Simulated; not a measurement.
# Se3, a composed functional: a self-consistent calculation at fixed positions

Program: an electronic-structure code (development build), plane waves with its own PAW datasets. The cell is strained, with displaced atoms. It was generated, and needn't be a real material.

## Input

Lengths are in Å, energies in eV and positions fractional. Keys for the starting density, mixing and convergence are left out.

```yaml
crystal:
  lattice:
    - [2.274531, 3.894959, 0.004132]
    - [-2.170441, 3.834863, 0.007663]
    - [-0.004006, 0.007726, 4.987935]
  atoms:
    - { symbol: Se, position: [0.209441, 0.764643, 0.326818] }
    - { symbol: Se, position: [0.015647, 0.250001, 0.635442] }
    - { symbol: Se, position: [0.777392, 0.000719, 0.014] }
kpoints:
  mp_grid: { grid: [5, 5, 4], shift: [0.0, 0.5, 0.5] }
magnetization:
  spin_polarized: false
scf:
  occupations: { method: fermi_dirac }
  lower_state_search: "off"
hamiltonian:
  pseudopotentials: { kind: paw }
  xc: { exchange: { rpw86: 0.57, rpbe: 0.43 }, correlation: lda }
basis:
  ecutwfc: 420
```

## Result

- Free energy: -16587.1019 eV per cell, -5529.0340 eV per atom (its zero depends on the PAW datasets)
- Energy extrapolated to zero smearing: -16587.0993 eV per cell
- Valence electrons: 48
- k-points at the start of the run: 50
- Spin: not polarised

Electrons near each atom are the smooth valence density's integral over a sphere (radii in Å: Se 1.40). The spheres may overlap, only waves up to 11 Å⁻¹ are summed, and the values aren't ionic charges.

| Atom | Electrons |
|---|---|
| Se 1 | 14.99 |
| Se 2 | 14.86 |
| Se 3 | 14.92 |

Long-wave Fourier components of the smooth valence density, as its integral over the cell times exp(-iG·r), in electrons:

| h k l | d, Å | Re | Im |
|---|---|---|---|
| 0 0 1 | 4.988 | -1.71 | -2.98 |
| 1 0 0 | 3.898 | 17.6 | -0.95 |
| 1 1 0 | 3.864 | 13.2 | 1.84 |
| 0 1 0 | 3.808 | 13.4 | -0.12 |
| 1 0 1 | 3.071 | -14.2 | 22.1 |
| 1 0 -1 | 3.071 | 0.96 | 10.8 |
| 1 1 1 | 3.059 | 8.33 | 6.49 |
| 1 1 -1 | 3.050 | -13.1 | 27.7 |
| 0 1 1 | 3.031 | 28.2 | 0.32 |
| 0 1 -1 | 3.022 | -7.35 | 3.95 |
| 0 0 2 | 2.494 | 2.73 | -3.30 |
| 2 1 0 | 2.255 | -6.41 | -13.4 |
| 1 -1 0 | 2.222 | -5.84 | 13.9 |
| 1 2 0 | 2.203 | -7.66 | 17.7 |

This state isn't known to be the ground state.
